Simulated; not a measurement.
# H2BaGa2, r2SCAN: a self-consistent calculation at fixed positions

Program: an electronic-structure code (development build), plane waves with its own PAW datasets. The cell matches entry 4123998 of the Crystallography Open Database, at 0.988 times its volume per atom.

## Input

Lengths are in Å, energies in eV and positions fractional. Keys for the starting density, mixing and convergence are left out.

```yaml
crystal:
  lattice:
    - [4.5099754, 0.0, 0.0]
    - [-2.2549877, 3.90575063, 0.0]
    - [0.0, 0.0, 4.87895166]
  atoms:
    - { symbol: H, position: [0.3333, 0.6667, 0.1232] }
    - { symbol: H, position: [0.6667, 0.3333, 0.8768] }
    - { symbol: Ba, position: [0.0, 0.0, 0.0] }
    - { symbol: Ga, position: [0.3333, 0.6667, 0.468] }
    - { symbol: Ga, position: [0.6667, 0.3333, 0.532] }
kpoints:
  mp_grid: { grid: [5, 5, 4], shift: [0.0, 0.0, 0.0] }
magnetization:
  spin_polarized: false
scf:
  occupations: { method: fermi_dirac }
  lower_state_search: "off"
hamiltonian:
  pseudopotentials: { kind: paw }
  xc: r2scan
basis:
  ecutwfc: 500
```

## Result

- Free energy: -13579.6283 eV per cell, -2715.9257 eV per atom (its zero depends on the PAW datasets)
- Energy extrapolated to zero smearing: -13579.6224 eV per cell
- Valence electrons: 38
- k-points at the start of the run: 33
- Spin: not polarised

Electrons near each atom are the smooth valence density's integral over a sphere (radii in Å: H 0.66, Ba 1.40, Ga 1.40). The spheres may overlap, only waves up to 11 Å⁻¹ are summed, and the values aren't ionic charges.

| Atom | Electrons |
|---|---|
| H 1 | 0.68 |
| H 2 | 0.68 |
| Ba 3 | 7.36 |
| Ga 4 | 12.15 |
| Ga 5 | 12.15 |

Long-wave Fourier components of the smooth valence density, as its integral over the cell times exp(-iG·r), in electrons:

| h k l | d, Å | Re | Im |
|---|---|---|---|
| 0 0 1 | 4.879 | -14.3 | 0.00 |
| 1 -1 0 | 3.906 | -6.14 | 0.00 |
| 0 1 0 | 3.906 | -6.13 | 0.00 |
| 1 0 0 | 3.906 | -6.13 | 0.00 |
| 1 -1 1 | 3.049 | 16.0 | 0.00 |
| 1 -1 -1 | 3.049 | 7.92 | 0.00 |
| 0 1 1 | 3.049 | 16.0 | 0.00 |
| 0 1 -1 | 3.049 | 7.90 | 0.00 |
| 1 0 1 | 3.049 | 7.90 | 0.00 |
| 1 0 -1 | 3.049 | 16.0 | 0.00 |
| 0 0 2 | 2.439 | 17.0 | 0.00 |
| 2 -1 0 | 2.255 | 17.8 | 0.00 |
| 1 -2 0 | 2.255 | 17.8 | 0.00 |
| 1 1 0 | 2.255 | 17.8 | 0.00 |

This state isn't known to be the ground state.
